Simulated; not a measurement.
# O4F4Sb4, a composed functional: a self-consistent calculation at fixed positions

Program: an electronic-structure code (development build), plane waves with its own PAW datasets. The cell is a slab in vacuum. It was generated, and needn't be a real material.

## Input

Lengths are in Å, energies in eV and positions fractional. Keys for the starting density, mixing and convergence are left out.

```yaml
crystal:
  lattice:
    - [4.146249, 0.0, 0.0]
    - [-0.063172, 5.609779, 0.0]
    - [0.0, 0.0, 25.10078215]
  atoms:
    - { symbol: O, position: [0.780897, 0.144192, 0.51717613] }
    - { symbol: O, position: [0.278136, 0.630408, 0.66136513] }
    - { symbol: O, position: [0.733024, 0.422107, 0.33863487] }
    - { symbol: O, position: [0.266822, 0.913895, 0.48138733] }
    - { symbol: F, position: [0.324683, 0.107388, 0.59666856] }
    - { symbol: F, position: [0.779441, 0.554609, 0.57962668] }
    - { symbol: F, position: [0.244463, 0.493786, 0.41599893] }
    - { symbol: F, position: [0.785881, 0.962974, 0.40550719] }
    - { symbol: Sb, position: [0.240145, 0.205798, 0.52221628] }
    - { symbol: Sb, position: [0.821759, 0.696153, 0.65278378] }
    - { symbol: Sb, position: [0.179863, 0.261029, 0.35194915] }
    - { symbol: Sb, position: [0.779125, 0.84733, 0.47688105] }
kpoints:
  mp_grid: { grid: [4, 3, 1], shift: [0.5, 0.5, 0.0] }
magnetization:
  spin_polarized: false
scf:
  occupations: { method: fermi_dirac }
  lower_state_search: "off"
hamiltonian:
  pseudopotentials: { kind: paw }
  xc: { exchange: { b88: 0.84, slater: 0.16 }, correlation: pbe }
efield:
  axis: 3
  dipole_correction: true
  amplitude: 0.285
basis:
  ecutwfc: 420
```

## Result

- Free energy: -31353.9932 eV per cell, -2612.8328 eV per atom (its zero depends on the PAW datasets)
- Energy extrapolated to zero smearing: -31353.9930 eV per cell
- Valence electrons: 112
- k-points at the start of the run: 6
- Spin: not polarised

Electrons near each atom are the smooth valence density's integral over a sphere (radii in Å: O 0.95, F 0.96, Sb 1.40). The spheres may overlap, only waves up to 11 Å⁻¹ are summed, and the values aren't ionic charges.

| Atom | Electrons |
|---|---|
| O 1 | 5.83 |
| O 2 | 5.59 |
| O 3 | 5.47 |
| O 4 | 5.81 |
| F 5 | 6.69 |
| F 6 | 6.67 |
| F 7 | 6.64 |
| F 8 | 6.74 |
| Sb 9 | 13.57 |
| Sb 10 | 13.08 |
| Sb 11 | 12.81 |
| Sb 12 | 13.55 |

Long-wave Fourier components of the smooth valence density, as its integral over the cell times exp(-iG·r), in electrons:

| h k l | d, Å | Re | Im |
|---|---|---|---|
| 0 0 1 | 25.101 | -88.7 | -0.03 |
| 0 0 2 | 12.550 | 37.0 | 0.67 |
| 0 0 3 | 8.367 | 4.54 | -1.53 |
| 0 0 4 | 6.275 | -11.8 | 1.51 |
| 0 1 0 | 5.610 | 3.44 | -3.06 |
| 0 1 1 | 5.475 | -28.0 | 0.90 |
| 0 1 -1 | 5.475 | 9.80 | 6.12 |
| 0 1 2 | 5.121 | 37.5 | -0.19 |
| 0 1 -2 | 5.121 | 3.32 | -7.89 |
| 0 0 5 | 5.020 | -7.73 | -0.13 |
| 0 1 3 | 4.659 | -19.7 | -0.19 |
| 0 1 -3 | 4.659 | -32.4 | 6.76 |
| 0 0 6 | 4.184 | 27.1 | -1.66 |
| 0 1 4 | 4.182 | -11.9 | 1.26 |

This state isn't known to be the ground state.
